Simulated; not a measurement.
# Ge6Ti10, PBE: a self-consistent calculation at fixed positions

Program: an electronic-structure code (development build), plane waves with its own PAW datasets. The cell is strained, with displaced atoms. It was generated, and needn't be a real material.

## Input

Lengths are in Å, energies in eV and positions fractional. Keys for the starting density, mixing and convergence are left out.

```yaml
crystal:
  lattice:
    - [3.774778, 6.539121, -0.004859]
    - [-3.779857, 6.542053, -0.000549]
    - [-0.002987, -0.002164, 5.236641]
  atoms:
    - { symbol: Ge, position: [0.611857, 0.411312, 0.26488] }
    - { symbol: Ge, position: [0.611473, 0.975085, 0.719239] }
    - { symbol: Ge, position: [0.008223, 0.602445, 0.254721] }
    - { symbol: Ge, position: [0.394706, 0.608085, 0.787979] }
    - { symbol: Ge, position: [0.378903, 0.011859, 0.248734] }
    - { symbol: Ge, position: [0.989734, 0.397526, 0.752803] }
    - { symbol: Ti, position: [0.334771, 0.328041, 0.003333] }
    - { symbol: Ti, position: [0.666712, 0.672347, 0.483928] }
    - { symbol: Ti, position: [0.679939, 0.675542, 0.987857] }
    - { symbol: Ti, position: [0.339577, 0.327621, 0.480007] }
    - { symbol: Ti, position: [0.226062, 0.776397, 0.259141] }
    - { symbol: Ti, position: [0.221655, 0.992053, 0.72779] }
    - { symbol: Ti, position: [0.98453, 0.245549, 0.279008] }
    - { symbol: Ti, position: [0.780766, 0.24053, 0.721678] }
    - { symbol: Ti, position: [0.781953, 0.972061, 0.296046] }
    - { symbol: Ti, position: [0.997439, 0.749933, 0.759553] }
kpoints:
  mp_grid: { grid: [3, 3, 4], shift: [0.0, 0.5, 0.0] }
magnetization:
  spin_polarized: false
scf:
  occupations: { method: fermi_dirac }
  lower_state_search: "off"
hamiltonian:
  pseudopotentials: { kind: paw }
  xc: pbe
basis:
  ecutwfc: 420
```

## Result

- Free energy: -50775.7037 eV per cell, -3173.4815 eV per atom (its zero depends on the PAW datasets)
- Energy extrapolated to zero smearing: -50775.4668 eV per cell
- Valence electrons: 204
- k-points at the start of the run: 19
- Spin: not polarised

Electrons near each atom are the smooth valence density's integral over a sphere (radii in Å: Ge 1.40, Ti 1.40). The spheres may overlap, only waves up to 11 Å⁻¹ are summed, and the values aren't ionic charges.

| Atom | Electrons |
|---|---|
| Ge 1 | 13.32 |
| Ge 2 | 13.39 |
| Ge 3 | 13.42 |
| Ge 4 | 13.24 |
| Ge 5 | 13.31 |
| Ge 6 | 13.39 |
| Ti 7 | 11.10 |
| Ti 8 | 11.31 |
| Ti 9 | 11.25 |
| Ti 10 | 11.14 |
| Ti 11 | 10.89 |
| Ti 12 | 10.87 |
| Ti 13 | 10.96 |
| Ti 14 | 10.88 |
| Ti 15 | 10.91 |
| Ti 16 | 10.92 |

Long-wave Fourier components of the smooth valence density, as its integral over the cell times exp(-iG·r), in electrons:

| h k l | d, Å | Re | Im |
|---|---|---|---|
| 0 1 0 | 6.544 | -11.9 | 4.72 |
| 1 1 0 | 6.541 | -13.0 | -4.03 |
| 1 0 0 | 6.540 | -5.41 | 1.78 |
| 0 0 1 | 5.237 | -8.41 | -1.91 |
| 1 0 -1 | 4.090 | 1.63 | -6.97 |
| 0 1 1 | 4.090 | -8.96 | 5.00 |
| 1 1 -1 | 4.090 | -1.91 | -0.18 |
| 0 1 -1 | 4.088 | -5.13 | 3.75 |
| 1 1 1 | 4.086 | 1.58 | 0.33 |
| 1 0 1 | 4.085 | -4.04 | -5.22 |
| 1 2 0 | 3.778 | -13.3 | -2.37 |
| 1 -1 0 | 3.777 | -4.94 | -1.75 |
| 2 1 0 | 3.775 | -3.25 | -2.22 |
| 0 2 0 | 3.272 | -1.53 | 5.71 |

This state isn't known to be the ground state.
